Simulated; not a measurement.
# Ge2Cs2Se2, Hartree-Fock: a self-consistent calculation at fixed positions

Program: an electronic-structure code (development build), plane waves with its own PAW datasets. The cell is a known structure type with other elements put in, at an estimated volume. It was generated, and needn't be a real material.

## Input

Lengths are in Å, energies in eV and positions fractional. Keys for the starting density, mixing and convergence are left out.

```yaml
crystal:
  lattice:
    - [2.457947, 4.257289, 0.0]
    - [-2.457947, 4.257289, 0.0]
    - [0.0, 0.0, 8.515656]
  atoms:
    - { symbol: Ge, position: [0.3333, 0.3334, 0.4582] }
    - { symbol: Ge, position: [0.6666, 0.6667, 0.9582] }
    - { symbol: Cs, position: [0.3333, 0.3334, 0.0014] }
    - { symbol: Cs, position: [0.6666, 0.6667, 0.5014] }
    - { symbol: Se, position: [0.0, 0.0, 0.25] }
    - { symbol: Se, position: [0.0, 0.0, 0.75] }
kpoints:
  mp_grid: { grid: [3, 3, 1], shift: [0, 0, 0] }
magnetization:
  spin_polarized: false
scf:
  occupations: { method: gaussian, width: 0.2427 }
hamiltonian:
  pseudopotentials: { kind: paw }
  xc: hf
basis:
  ecutwfc: 420
```

## Result

The hybrid ran on the mesh above. Its free energy and density were then corrected to a 4×4×2 mesh, by adding the change that a PBE run showed between the two meshes.

- Free energy: -30576.3305 eV per cell, -5096.0551 eV per atom (its zero depends on the PAW datasets)
- Valence electrons: 78
- k-points at the start of the run: 4
- Spin: not polarised

Electrons near each atom are the smooth valence density's integral over a sphere (radii in Å: Ge 1.40, Cs 1.40, Se 1.40). The spheres may overlap, only waves up to 11 Å⁻¹ are summed, and the values aren't ionic charges.

| Atom | Electrons |
|---|---|
| Ge 1 | 12.39 |
| Ge 2 | 12.39 |
| Cs 3 | 6.75 |
| Cs 4 | 6.75 |
| Se 5 | 14.89 |
| Se 6 | 14.89 |

Long-wave Fourier components of the smooth valence density, as its integral over the cell times exp(-iG·r), in electrons:

| h k l | d, Å | Re | Im |
|---|---|---|---|
| 0 0 2 | 4.258 | 2.72 | 10.9 |
| 0 1 0 | 4.257 | 10.1 | 0.01 |
| 1 0 0 | 4.257 | 10.1 | -0.01 |
| 1 1 0 | 4.257 | 10.1 | 0.00 |
| 0 1 1 | 3.808 | -4.83 | 10.4 |
| 0 1 -1 | 3.808 | 4.83 | 10.4 |
| 1 0 1 | 3.808 | -4.83 | 10.4 |
| 1 0 -1 | 3.808 | 4.83 | 10.4 |
| 1 1 1 | 3.808 | 4.83 | -10.4 |
| 1 1 -1 | 3.808 | -4.83 | -10.4 |
| 0 1 2 | 3.010 | -32.9 | -4.66 |
| 0 1 -2 | 3.010 | -32.9 | 4.66 |
| 1 0 2 | 3.010 | -32.9 | -4.66 |
| 1 0 -2 | 3.010 | -32.9 | 4.66 |

This state isn't known to be the ground state.
